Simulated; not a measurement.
# Nb4Ti2, HSE06: a self-consistent calculation at fixed positions

Program: an electronic-structure code (development build), plane waves with its own PAW datasets. The cell is a known structure type with other elements put in, then strained and with its atoms displaced. It was generated, and needn't be a real material.

## Input

Lengths are in Å, energies in eV and positions fractional. Keys for the starting density, mixing and convergence are left out.

```yaml
crystal:
  lattice:
    - [0.02091, 3.829225, 3.810136]
    - [3.826926, 0.005271, 3.825775]
    - [3.832028, 3.849965, 0.00017]
  atoms:
    - { symbol: Nb, position: [0.630635, 0.619139, 0.615897], spin: 1.0 }
    - { symbol: Nb, position: [0.126063, 0.631787, 0.629854], spin: 1.0 }
    - { symbol: Nb, position: [0.624508, 0.628834, 0.12994], spin: 1.0 }
    - { symbol: Nb, position: [0.637241, 0.12342, 0.621143], spin: 1.0 }
    - { symbol: Ti, position: [0.997064, 0.006327, 0.996795], spin: 1.0 }
    - { symbol: Ti, position: [0.266528, 0.243876, 0.252087], spin: 1.0 }
kpoints:
  mp_grid: { grid: [4, 4, 4], shift: [0, 0, 0] }
magnetization:
  spin_polarized: true
scf:
  occupations: { method: fermi_dirac }
hamiltonian:
  pseudopotentials: { kind: paw }
  xc: hse06
basis:
  ecutwfc: 420
```

## Result

- Free energy: -23213.5674 eV per cell, -3868.9279 eV per atom (its zero depends on the PAW datasets)
- Energy extrapolated to zero smearing: -23213.4779 eV per cell
- Valence electrons: 76
- k-points at the start of the run: 36
- Spin: collinear
- Total spin moment of the cell: about 2.5 μB

Electrons near each atom are the smooth valence density's integral over a sphere (radii in Å: Nb 1.40, Ti 1.40). The spheres may overlap, only waves up to 11 Å⁻¹ are summed, and the values aren't ionic charges. The spin moments are the program's own, from other spheres that don't overlap.

| Atom | Electrons | Spin moment, μB |
|---|---|---|
| Nb 1 | 11.64 | -0.03 |
| Nb 2 | 11.65 | 0.01 |
| Nb 3 | 11.64 | -0.02 |
| Nb 4 | 11.64 | -0.02 |
| Ti 5 | 10.57 | 0.89 |
| Ti 6 | 10.57 | 0.88 |

Long-wave Fourier components of the smooth valence density, as its integral over the cell times exp(-iG·r), in electrons:

| h k l | d, Å | Re | Im |
|---|---|---|---|
| 1 1 1 | 4.426 | -4.93 | -2.54 |
| 0 0 1 | 4.426 | -4.77 | 3.72 |
| 0 1 0 | 4.418 | -3.46 | 4.00 |
| 1 0 0 | 4.394 | -4.33 | 4.97 |
| 1 0 1 | 3.837 | 0.35 | 1.35 |
| 0 1 1 | 3.819 | 0.37 | -0.34 |
| 1 1 0 | 3.818 | 0.86 | 0.35 |
| 1 1 2 | 2.716 | 13.2 | -1.45 |
| 0 1 -1 | 2.712 | 13.1 | -0.21 |
| 1 2 1 | 2.706 | 13.1 | -2.09 |
| 2 1 1 | 2.701 | 13.0 | -1.71 |
| 1 -1 0 | 2.697 | 13.0 | -0.52 |
| 1 0 -1 | 2.694 | 13.0 | -2.10 |
| 1 0 2 | 2.318 | 12.8 | 12.8 |

This state isn't known to be the ground state.
